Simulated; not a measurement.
# BaC2, PBE: a self-consistent calculation at fixed positions

Program: an electronic-structure code (development build), plane waves with its own PAW datasets. The cell is a known structure type with other elements put in, at an estimated volume. It was generated, and needn't be a real material.

## Input

Lengths are in Å, energies in eV and positions fractional. Keys for the starting density, mixing and convergence are left out.

```yaml
crystal:
  lattice:
    - [0.0, 2.951479, 2.951479]
    - [2.951479, 0.0, 2.951479]
    - [2.951479, 2.951479, 0.0]
  atoms:
    - { symbol: Ba, position: [0.0, 0.0, 0.0] }
    - { symbol: C, position: [0.25, 0.25, 0.25] }
    - { symbol: C, position: [0.75, 0.75, 0.75] }
kpoints:
  mp_grid: { grid: [5, 5, 5], shift: [0.0, 0.0, 0.0] }
magnetization:
  spin_polarized: false
scf:
  occupations: { method: fermi_dirac, width: 0.0155 }
  lower_state_search: "off"
hamiltonian:
  pseudopotentials: { kind: paw }
  xc: pbe
basis:
  ecutwfc: 420
```

## Result

- Free energy: -6442.1812 eV per cell, -2147.3937 eV per atom (its zero depends on the PAW datasets)
- Energy extrapolated to zero smearing: -6442.1802 eV per cell
- Valence electrons: 18
- k-points at the start of the run: 10
- Spin: not polarised

Electrons near each atom are the smooth valence density's integral over a sphere (radii in Å: Ba 1.40, C 1.06). The spheres may overlap, only waves up to 11 Å⁻¹ are summed, and the values aren't ionic charges.

| Atom | Electrons |
|---|---|
| Ba 1 | 7.69 |
| C 2 | 3.27 |
| C 3 | 3.27 |

Long-wave Fourier components of the smooth valence density, as its integral over the cell times exp(-iG·r), in electrons:

| h k l | d, Å | Re | Im |
|---|---|---|---|
| 0 0 1 | 3.408 | 4.29 | 0.00 |
| 0 1 0 | 3.408 | 4.29 | 0.00 |
| 1 0 0 | 3.408 | 4.29 | 0.00 |
| 1 1 1 | 3.408 | 4.29 | 0.00 |
| 0 1 1 | 2.951 | -1.08 | 0.00 |
| 1 0 1 | 2.951 | -1.08 | 0.00 |
| 1 1 0 | 2.951 | -1.08 | 0.00 |
| 0 1 -1 | 2.087 | 3.58 | 0.00 |
| 1 0 -1 | 2.087 | 3.58 | 0.00 |
| 1 1 2 | 2.087 | 3.58 | 0.00 |
| 1 2 1 | 2.087 | 3.58 | 0.00 |
| 1 -1 0 | 2.087 | 3.58 | 0.00 |
| 2 1 1 | 2.087 | 3.58 | 0.00 |
| 0 1 2 | 1.780 | 0.34 | 0.00 |

This state isn't known to be the ground state.
